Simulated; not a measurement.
# Cr2Cl4, HSE06: a self-consistent calculation at fixed positions

Program: an electronic-structure code (development build), plane waves with its own PAW datasets. The cell matches entry 9009085 of the Crystallography Open Database, at 1.048 times its volume per atom.

## Input

Lengths are in Å, energies in eV and positions fractional. Keys for the starting density, mixing and convergence are left out.

```yaml
crystal:
  lattice:
    - [6.06708194, 0.0, 0.0]
    - [0.0, 6.7272097, 0.0]
    - [0.0, 0.0, 3.54234714]
  atoms:
    - { symbol: Cr, position: [0.0, 0.0, 0.0], spin: 3.0 }
    - { symbol: Cr, position: [0.5, 0.5, 0.5], spin: 3.0 }
    - { symbol: Cl, position: [0.278, 0.362, 0.0] }
    - { symbol: Cl, position: [0.722, 0.638, 0.0] }
    - { symbol: Cl, position: [0.778, 0.138, 0.5] }
    - { symbol: Cl, position: [0.222, 0.862, 0.5] }
kpoints:
  mp_grid: { grid: [2, 2, 3], shift: [0, 0, 0] }
magnetization:
  spin_polarized: true
scf:
  occupations: { method: fermi_dirac, width: 0.0318 }
  lower_state_search: full
hamiltonian:
  pseudopotentials: { kind: paw }
  xc: hse06
basis:
  ecutwfc: 420
```

## Result

The hybrid ran on the mesh above. Its free energy and density were then corrected to a 3×3×5 mesh, by adding the change that a PBE run showed between the two meshes.

- Free energy: -11082.4240 eV per cell, -1847.0707 eV per atom (its zero depends on the PAW datasets)
- Valence electrons: 56
- Spin: collinear
- Total spin moment of the cell: about 0.0 μB

Electrons near each atom are the smooth valence density's integral over a sphere (radii in Å: Cr 1.40, Cl 1.28). The spheres may overlap, only waves up to 11 Å⁻¹ are summed, and the values aren't ionic charges. The spin moments are the program's own, from other spheres that don't overlap.

| Atom | Electrons | Spin moment, μB |
|---|---|---|
| Cr 1 | 12.96 | -3.47 |
| Cr 2 | 12.96 | 3.47 |
| Cl 3 | 6.29 | -0.03 |
| Cl 4 | 6.29 | -0.03 |
| Cl 5 | 6.29 | 0.03 |
| Cl 6 | 6.29 | 0.03 |

Long-wave Fourier components of the smooth valence density, as its integral over the cell times exp(-iG·r), in electrons:

| h k l | d, Å | Re | Im |
|---|---|---|---|
| 1 1 0 | 4.505 | 24.9 | 0.00 |
| 1 -1 0 | 4.505 | 24.9 | 0.00 |
| 0 2 0 | 3.364 | 17.4 | 0.00 |
| 0 1 1 | 3.134 | 9.44 | 0.00 |
| 0 1 -1 | 3.134 | 9.44 | 0.00 |
| 1 0 1 | 3.059 | 16.3 | 0.00 |
| 1 0 -1 | 3.059 | 16.3 | 0.00 |
| 2 0 0 | 3.034 | 5.55 | 0.00 |
| 1 2 0 | 2.942 | 13.2 | 0.00 |
| 1 -2 0 | 2.942 | -13.2 | 0.00 |
| 1 1 1 | 2.785 | -9.43 | 0.00 |
| 1 1 -1 | 2.785 | -9.43 | 0.00 |
| 1 -1 1 | 2.785 | 9.43 | 0.00 |
| 1 -1 -1 | 2.785 | 9.43 | 0.00 |

This state isn't known to be the ground state.
